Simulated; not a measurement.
# Na2O4Cu6, PBE +U: a self-consistent calculation at fixed positions

Program: an electronic-structure code (development build), plane waves with its own PAW datasets. The cell is a known structure type with other elements put in, at an estimated volume. It was generated, and needn't be a real material.

## Input

Lengths are in Å, energies in eV and positions fractional. Keys for the starting density, mixing and convergence are left out.

```yaml
crystal:
  lattice:
    - [2.3899636, 4.13953622, 0.0]
    - [-4.77992719, 8.27907244, 0.0]
    - [0.0, 0.0, 4.95473685]
  atoms:
    - { symbol: Na, position: [0.0, 0.0, 0.5] }
    - { symbol: Na, position: [0.0, 0.5, 0.5] }
    - { symbol: O, position: [0.3333, 0.1667, 0.19] }
    - { symbol: O, position: [0.3333, 0.6667, 0.19] }
    - { symbol: O, position: [0.6667, 0.3333, 0.81] }
    - { symbol: O, position: [0.6667, 0.8333, 0.81] }
    - { symbol: Cu, position: [0.5, 0.0, 0.0] }
    - { symbol: Cu, position: [0.5, 0.5, 0.0] }
    - { symbol: Cu, position: [0.5, 0.25, 0.0] }
    - { symbol: Cu, position: [0.5, 0.75, 0.0] }
    - { symbol: Cu, position: [0.0, 0.25, 0.0] }
    - { symbol: Cu, position: [0.0, 0.75, 0.0] }
kpoints:
  mp_grid: { grid: [4, 2, 4], shift: [0.0, 0.0, 0.0] }
magnetization:
  spin_polarized: true
scf:
  occupations: { method: fermi_dirac }
hamiltonian:
  pseudopotentials: { kind: paw }
  xc: pbe
  hubbard:
    projectors: atomic
    sites: [{ species: Cu, l: d, u: 4.31, j: 0.49 }]
basis:
  ecutwfc: 420
```

## Result

- Free energy: -44983.2087 eV per cell, -3748.6007 eV per atom (its zero depends on the PAW datasets)
- Energy extrapolated to zero smearing: -44983.2077 eV per cell
- Valence electrons: 156
- k-points at the start of the run: 20 (the crystal's symmetry wasn't imposed)
- Spin: collinear, with every site's spin moment under 0.01 μB

Electrons near each atom are the smooth valence density's integral over a sphere (radii in Å: Na 1.40, O 0.95, Cu 1.40). The spheres may overlap, only waves up to 11 Å⁻¹ are summed, and the values aren't ionic charges.

| Atom | Electrons |
|---|---|
| Na 1 | 8.04 |
| Na 2 | 8.04 |
| O 3 | 6.03 |
| O 4 | 6.03 |
| O 5 | 6.03 |
| O 6 | 6.03 |
| Cu 7 | 20.32 |
| Cu 8 | 20.32 |
| Cu 9 | 20.32 |
| Cu 10 | 20.32 |
| Cu 11 | 20.32 |
| Cu 12 | 20.32 |

Long-wave Fourier components of the smooth valence density, as its integral over the cell times exp(-iG·r), in electrons:

| h k l | d, Å | Re | Im |
|---|---|---|---|
| 0 0 1 | 4.955 | 94.7 | 0.00 |
| 1 0 0 | 4.139 | -28.3 | 0.00 |
| 0 2 0 | 4.139 | -28.3 | 0.00 |
| 1 2 0 | 4.139 | -28.3 | 0.00 |
| 1 0 1 | 3.177 | -61.3 | 0.00 |
| 1 0 -1 | 3.177 | -31.7 | 0.00 |
| 0 2 1 | 3.177 | -61.3 | 0.00 |
| 0 2 -1 | 3.177 | -31.7 | 0.00 |
| 1 2 1 | 3.177 | -31.7 | 0.00 |
| 1 2 -1 | 3.177 | -61.3 | 0.00 |
| 0 0 2 | 2.477 | 80.0 | 0.00 |
| 1 -2 0 | 2.390 | 0.95 | 0.00 |
| 2 2 0 | 2.390 | 0.95 | 0.00 |
| 1 4 0 | 2.390 | 0.95 | 0.00 |

This state isn't known to be the ground state.
